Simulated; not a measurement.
# Mo2Ga8, PBEsol: a self-consistent calculation at fixed positions

Program: an electronic-structure code (development build), plane waves with its own PAW datasets. The cell is a known structure type with other elements put in, at an estimated volume. It was generated, and needn't be a real material.

## Input

Lengths are in Å, energies in eV and positions fractional. Keys for the starting density, mixing and convergence are left out.

```yaml
crystal:
  lattice:
    - [5.329553, 0.0, 0.0]
    - [2.664777, -5.586852, 0.0]
    - [2.057912, 0.0, -5.463409]
  atoms:
    - { symbol: Mo, position: [0.06241, 0.87518, 0.75] }
    - { symbol: Mo, position: [0.93759, 0.12482, 0.25] }
    - { symbol: Ga, position: [0.36236, 0.82282, 0.32203] }
    - { symbol: Ga, position: [0.81482, 0.82282, 0.17797] }
    - { symbol: Ga, position: [0.63764, 0.17718, 0.67797] }
    - { symbol: Ga, position: [0.18518, 0.17718, 0.82203] }
    - { symbol: Ga, position: [0.49503, 0.5577, 0.81004] }
    - { symbol: Ga, position: [0.94727, 0.5577, 0.68996] }
    - { symbol: Ga, position: [0.50497, 0.4423, 0.18996] }
    - { symbol: Ga, position: [0.05273, 0.4423, 0.31004] }
kpoints:
  mp_grid: { grid: [4, 3, 4], shift: [0.0, 0.5, 0.0] }
magnetization:
  spin_polarized: false
scf:
  occupations: { method: fermi_dirac }
  lower_state_search: "off"
hamiltonian:
  pseudopotentials: { kind: paw }
  xc: pbesol
basis:
  ecutwfc: 420
```

## Result

- Free energy: -39731.4261 eV per cell, -3973.1426 eV per atom (its zero depends on the PAW datasets)
- Energy extrapolated to zero smearing: -39731.3158 eV per cell
- Valence electrons: 132
- k-points at the start of the run: 26
- Spin: not polarised

Electrons near each atom are the smooth valence density's integral over a sphere (radii in Å: Mo 1.40, Ga 1.40). The spheres may overlap, only waves up to 11 Å⁻¹ are summed, and the values aren't ionic charges.

| Atom | Electrons |
|---|---|
| Mo 1 | 13.07 |
| Mo 2 | 13.07 |
| Ga 3 | 12.55 |
| Ga 4 | 12.55 |
| Ga 5 | 12.55 |
| Ga 6 | 12.55 |
| Ga 7 | 12.55 |
| Ga 8 | 12.55 |
| Ga 9 | 12.55 |
| Ga 10 | 12.55 |

Long-wave Fourier components of the smooth valence density, as its integral over the cell times exp(-iG·r), in electrons:

| h k l | d, Å | Re | Im |
|---|---|---|---|
| 0 1 0 | 5.587 | -6.07 | 0.00 |
| 1 0 0 | 4.554 | 13.1 | 0.00 |
| 1 1 0 | 4.554 | 13.1 | 0.00 |
| 1 0 1 | 4.232 | -0.42 | 0.00 |
| 1 1 1 | 4.232 | 0.41 | 0.00 |
| 0 1 1 | 3.906 | 5.81 | 0.00 |
| 0 1 -1 | 3.906 | -5.80 | 0.00 |
| 1 0 -1 | 3.049 | -8.36 | 0.00 |
| 1 1 -1 | 3.049 | 8.36 | 0.00 |
| 1 -1 0 | 2.984 | 9.26 | 0.00 |
| 1 2 0 | 2.984 | 9.25 | 0.00 |
| 1 -1 1 | 2.888 | 49.0 | 0.00 |
| 1 2 1 | 2.888 | -49.1 | 0.00 |
| 0 2 0 | 2.793 | 4.86 | 0.00 |

This state isn't known to be the ground state.
